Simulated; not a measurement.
# Si4Hf4Pt4, PBE: a self-consistent calculation at fixed positions

Program: an electronic-structure code (development build), plane waves with its own PAW datasets. The cell is strained, with displaced atoms. It was generated, and needn't be a real material.

## Input

Lengths are in Å, energies in eV and positions fractional. Keys for the starting density, mixing and convergence are left out.

```yaml
crystal:
  lattice:
    - [6.669046, -0.030197, -0.115316]
    - [-0.017904, 3.99102, -0.116915]
    - [-0.132167, -0.226002, 7.815089]
  atoms:
    - { symbol: Si, position: [0.750329, 0.257996, 0.621558] }
    - { symbol: Si, position: [0.729872, 0.750684, 0.121612] }
    - { symbol: Si, position: [0.261696, 0.223655, 0.871121] }
    - { symbol: Si, position: [0.256753, 0.740179, 0.39169] }
    - { symbol: Hf, position: [0.045055, 0.248671, 0.180977] }
    - { symbol: Hf, position: [0.447462, 0.725151, 0.663738] }
    - { symbol: Hf, position: [0.533179, 0.246146, 0.327414] }
    - { symbol: Hf, position: [0.974527, 0.763774, 0.819647] }
    - { symbol: Pt, position: [0.13737, 0.259892, 0.545017] }
    - { symbol: Pt, position: [0.362781, 0.723862, 0.070006] }
    - { symbol: Pt, position: [0.64966, 0.27485, 0.938885] }
    - { symbol: Pt, position: [0.869324, 0.740437, 0.428438] }
kpoints:
  mp_grid: { grid: [3, 5, 3], shift: [0.0, 0.0, 0.0] }
magnetization:
  spin_polarized: false
scf:
  occupations: { method: fermi_dirac }
  lower_state_search: "off"
hamiltonian:
  pseudopotentials: { kind: paw }
  xc: pbe
basis:
  ecutwfc: 420
```

## Result

- Free energy: -115532.1963 eV per cell, -9627.6830 eV per atom (its zero depends on the PAW datasets)
- Energy extrapolated to zero smearing: -115532.1437 eV per cell
- Valence electrons: 192
- k-points at the start of the run: 23
- Spin: not polarised

Electrons near each atom are the smooth valence density's integral over a sphere (radii in Å: Si 1.40, Hf 1.40, Pt 1.40). The spheres may overlap, only waves up to 11 Å⁻¹ are summed, and the values aren't ionic charges.

| Atom | Electrons |
|---|---|
| Si 1 | 3.58 |
| Si 2 | 3.77 |
| Si 3 | 3.62 |
| Si 4 | 3.92 |
| Hf 5 | 23.86 |
| Hf 6 | 24.01 |
| Hf 7 | 23.94 |
| Hf 8 | 23.87 |
| Pt 9 | 17.19 |
| Pt 10 | 17.12 |
| Pt 11 | 17.11 |
| Pt 12 | 17.10 |

Long-wave Fourier components of the smooth valence density, as the integral over the cell of the density times exp(-iG·r), in electrons:

| h k l | d, Å | Re | Im |
|---|---|---|---|
| 0 0 1 | 7.802 | -4.16 | -3.81 |
| 1 0 0 | 6.666 | 1.24 | -5.28 |
| 1 0 -1 | 5.157 | 3.28 | 1.67 |
| 1 0 1 | 4.984 | 3.74 | 3.63 |
| 0 1 0 | 3.986 | -6.55 | -0.26 |
| 0 0 2 | 3.901 | -8.66 | 1.21 |
| 0 1 -1 | 3.636 | 45.3 | 0.80 |
| 0 1 1 | 3.468 | -44.1 | -1.51 |
| 1 -1 0 | 3.437 | 3.08 | 0.28 |
| 1 0 -2 | 3.419 | 31.4 | -3.46 |
| 1 1 0 | 3.405 | 7.94 | 1.78 |
| 2 0 0 | 3.333 | 51.0 | 0.30 |
| 1 0 2 | 3.317 | -37.5 | 5.28 |
| 1 1 -1 | 3.201 | 24.9 | -8.96 |

This state isn't known to be the ground state.
